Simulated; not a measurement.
# ScAl2O2C2, PBE: a self-consistent calculation at fixed positions

Program: an electronic-structure code (development build), plane waves with its own PAW datasets. The cell is a crystal's, with a point defect. It was generated, and needn't be a real material.

## Input

Lengths are in Å, energies in eV and positions fractional. Keys for the starting density, mixing and convergence are left out.

```yaml
crystal:
  lattice:
    - [1.621935, 2.844462, -0.031782]
    - [-1.636965, 2.853139, -0.035965]
    - [0.017892, -2.019648, 10.019486]
  atoms:
    - { symbol: Sc, position: [0.49895, 0.487569, 0.486353] }
    - { symbol: Al, position: [0.719666, 0.734877, 0.212176] }
    - { symbol: Al, position: [0.257341, 0.255069, 0.783177] }
    - { symbol: O, position: [0.221836, 0.184324, 0.594112] }
    - { symbol: O, position: [0.820087, 0.80181, 0.397015] }
    - { symbol: C, position: [0.612801, 0.627549, 0.856742] }
    - { symbol: C, position: [0.368451, 0.397926, 0.14304] }
kpoints:
  mp_grid: { grid: [6, 6, 2], shift: [0.0, 0.0, 0.5] }
magnetization:
  spin_polarized: false
scf:
  occupations: { method: fermi_dirac }
  lower_state_search: "off"
hamiltonian:
  pseudopotentials: { kind: paw }
  xc: pbe
total_charge: -1
basis:
  ecutwfc: 420
```

## Result

- Free energy: -4840.9900 eV per cell, -691.5700 eV per atom (its zero depends on the PAW datasets)
- Energy extrapolated to zero smearing: -4840.9149 eV per cell
- Valence electrons: 38
- k-points at the start of the run: 36
- Spin: not polarised

Electrons near each atom are the smooth valence density's integral over a sphere (radii in Å: Sc 1.40, Al 1.40, O 0.95, C 1.06). The spheres may overlap, only waves up to 11 Å⁻¹ are summed, and the values aren't ionic charges.

| Atom | Electrons |
|---|---|
| Sc 1 | 10.14 |
| Al 2 | 3.12 |
| Al 3 | 2.95 |
| O 4 | 5.79 |
| O 5 | 5.86 |
| C 6 | 3.66 |
| C 7 | 3.69 |

Long-wave Fourier components of the smooth valence density, as its integral over the cell times exp(-iG·r), in electrons:

| h k l | d, Å | Re | Im |
|---|---|---|---|
| 0 0 1 | 9.995 | -13.7 | -1.12 |
| 0 0 2 | 4.997 | 7.57 | 1.55 |
| 0 0 3 | 3.332 | -9.91 | -1.55 |
| 1 1 -1 | 2.842 | -7.01 | -0.19 |
| 0 1 0 | 2.819 | -6.24 | -0.06 |
| 1 0 0 | 2.807 | -6.64 | -0.58 |
| 0 1 -1 | 2.793 | -1.64 | -0.25 |
| 1 1 0 | 2.786 | -0.96 | 1.04 |
| 1 0 -1 | 2.779 | -1.05 | 0.58 |
| 1 1 -2 | 2.684 | 4.97 | -0.77 |
| 0 1 1 | 2.639 | 4.11 | 1.42 |
| 1 0 1 | 2.633 | 4.57 | 0.05 |
| 0 1 -2 | 2.577 | 5.75 | 0.12 |
| 1 0 -2 | 2.563 | 5.75 | -0.43 |

This state isn't known to be the ground state.
